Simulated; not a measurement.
# LaTl, PBE0: a self-consistent calculation at fixed positions

Program: an electronic-structure code (development build), plane waves with its own PAW datasets. The cell is a known structure type with other elements put in, at an estimated volume. It was generated, and needn't be a real material.

## Input

Lengths are in Å, energies in eV and positions fractional. Keys for the starting density, mixing and convergence are left out.

```yaml
crystal:
  lattice:
    - [4.120691, 0.0, 0.0]
    - [0.0, 4.120691, 0.0]
    - [0.0, 0.0, 4.120691]
  atoms:
    - { symbol: La, position: [0.0, 0.0, 0.0] }
    - { symbol: Tl, position: [0.5, 0.5, 0.5] }
kpoints:
  mp_grid: { grid: [3, 3, 3], shift: [0, 0, 0] }
magnetization:
  spin_polarized: false
scf:
  occupations: { method: fermi_dirac, width: 0.0602 }
hamiltonian:
  pseudopotentials: { kind: paw }
  xc: pbe0
basis:
  ecutwfc: 420
```

## Result

The hybrid ran on the mesh above. Its free energy and density were then corrected to a 5×5×5 mesh, by adding the change that a PBE run showed between the two meshes.

- Free energy: -17698.9971 eV per cell, -8849.4985 eV per atom (its zero depends on the PAW datasets)
- Valence electrons: 24
- k-points at the start of the run: 4
- Spin: not polarised

Electrons near each atom are the smooth valence density's integral over a sphere (radii in Å: La 1.40, Tl 1.40). The spheres may overlap, only waves up to 11 Å⁻¹ are summed, and the values aren't ionic charges.

| Atom | Electrons |
|---|---|
| La 1 | 8.04 |
| Tl 2 | 11.33 |

Long-wave Fourier components of the smooth valence density, as its integral over the cell times exp(-iG·r), in electrons:

| h k l | d, Å | Re | Im |
|---|---|---|---|
| 0 0 1 | 4.121 | -3.17 | 0.00 |
| 0 1 0 | 4.121 | -3.17 | 0.00 |
| 1 0 0 | 4.121 | -3.17 | 0.00 |
| 0 1 1 | 2.914 | 10.4 | 0.00 |
| 0 1 -1 | 2.914 | 10.4 | 0.00 |
| 1 0 1 | 2.914 | 10.4 | 0.00 |
| 1 0 -1 | 2.914 | 10.4 | 0.00 |
| 1 1 0 | 2.914 | 10.4 | 0.00 |
| 1 -1 0 | 2.914 | 10.4 | 0.00 |
| 1 1 1 | 2.379 | -2.51 | 0.00 |
| 1 1 -1 | 2.379 | -2.51 | 0.00 |
| 1 -1 1 | 2.379 | -2.51 | 0.00 |
| 1 -1 -1 | 2.379 | -2.51 | 0.00 |
| 0 0 2 | 2.060 | 5.64 | 0.00 |

This state isn't known to be the ground state.
